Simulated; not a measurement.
# Te4Au2Cl2, a composed functional: a self-consistent calculation at fixed positions

Program: an electronic-structure code (development build), plane waves with its own PAW datasets. The cell is strained, with displaced atoms. It was generated, and needn't be a real material.

## Input

Lengths are in Å, energies in eV and positions fractional. Keys for the starting density, mixing and convergence are left out.

```yaml
crystal:
  lattice:
    - [3.886864, 0.056056, -0.068661]
    - [1.860693, -5.648995, -0.168304]
    - [0.149842, -0.198087, -8.990703]
  atoms:
    - { symbol: Te, position: [0.613537, 0.785802, 0.955919] }
    - { symbol: Te, position: [0.37938, 0.228301, 0.461438] }
    - { symbol: Te, position: [0.403565, 0.2464, 0.02564] }
    - { symbol: Te, position: [0.60609, 0.783203, 0.577219] }
    - { symbol: Au, position: [0.073913, 0.821658, 0.742803] }
    - { symbol: Au, position: [0.906178, 0.141548, 0.231582] }
    - { symbol: Cl, position: [0.820013, 0.343805, 0.733998] }
    - { symbol: Cl, position: [0.152275, 0.661261, 0.272504] }
kpoints:
  mp_grid: { grid: [3, 2, 1], shift: [0, 0, 0] }
magnetization:
  spin_polarized: false
scf:
  occupations: { method: fermi_dirac }
hamiltonian:
  pseudopotentials: { kind: paw }
  xc: { preset: r2scan0, exx: 0.201 }
basis:
  ecutwfc: 500
```

## Result

The hybrid ran on the mesh above. Its free energy and density were then corrected to a 5×3×2 mesh, by adding the change that an r2SCAN run showed between the two meshes.

- Free energy: -56468.9136 eV per cell, -7058.6142 eV per atom (its zero depends on the PAW datasets)
- Valence electrons: 116
- k-points at the start of the run: 4
- Spin: not polarised

Electrons near each atom are the smooth valence density's integral over a sphere (radii in Å: Te 1.40, Au 1.40, Cl 1.28). The spheres may overlap, only waves up to 11 Å⁻¹ are summed, and the values aren't ionic charges.

| Atom | Electrons |
|---|---|
| Te 1 | 14.07 |
| Te 2 | 13.99 |
| Te 3 | 14.03 |
| Te 4 | 14.30 |
| Au 5 | 18.16 |
| Au 6 | 17.81 |
| Cl 7 | 6.24 |
| Cl 8 | 6.21 |

Long-wave Fourier components of the smooth valence density, as its integral over the cell times exp(-iG·r), in electrons:

| h k l | d, Å | Re | Im |
|---|---|---|---|
| 0 0 1 | 8.979 | 1.03 | 5.09 |
| 0 1 0 | 5.671 | 19.0 | 1.62 |
| 0 1 1 | 4.898 | -30.5 | -3.23 |
| 0 1 -1 | 4.697 | 31.2 | -0.08 |
| 0 0 2 | 4.490 | -0.39 | -6.22 |
| 1 0 0 | 3.709 | -5.66 | 2.11 |
| 1 1 0 | 3.641 | -4.11 | 6.68 |
| 0 1 2 | 3.602 | -2.95 | -9.27 |
| 1 0 1 | 3.451 | -2.73 | 0.63 |
| 0 1 -2 | 3.443 | -6.07 | -3.92 |
| 1 1 1 | 3.432 | 4.55 | -3.62 |
| 1 0 -1 | 3.406 | 0.30 | 5.59 |
| 1 1 -1 | 3.319 | -1.65 | 5.43 |
| 0 0 3 | 2.993 | 6.55 | 4.89 |

This state isn't known to be the ground state.
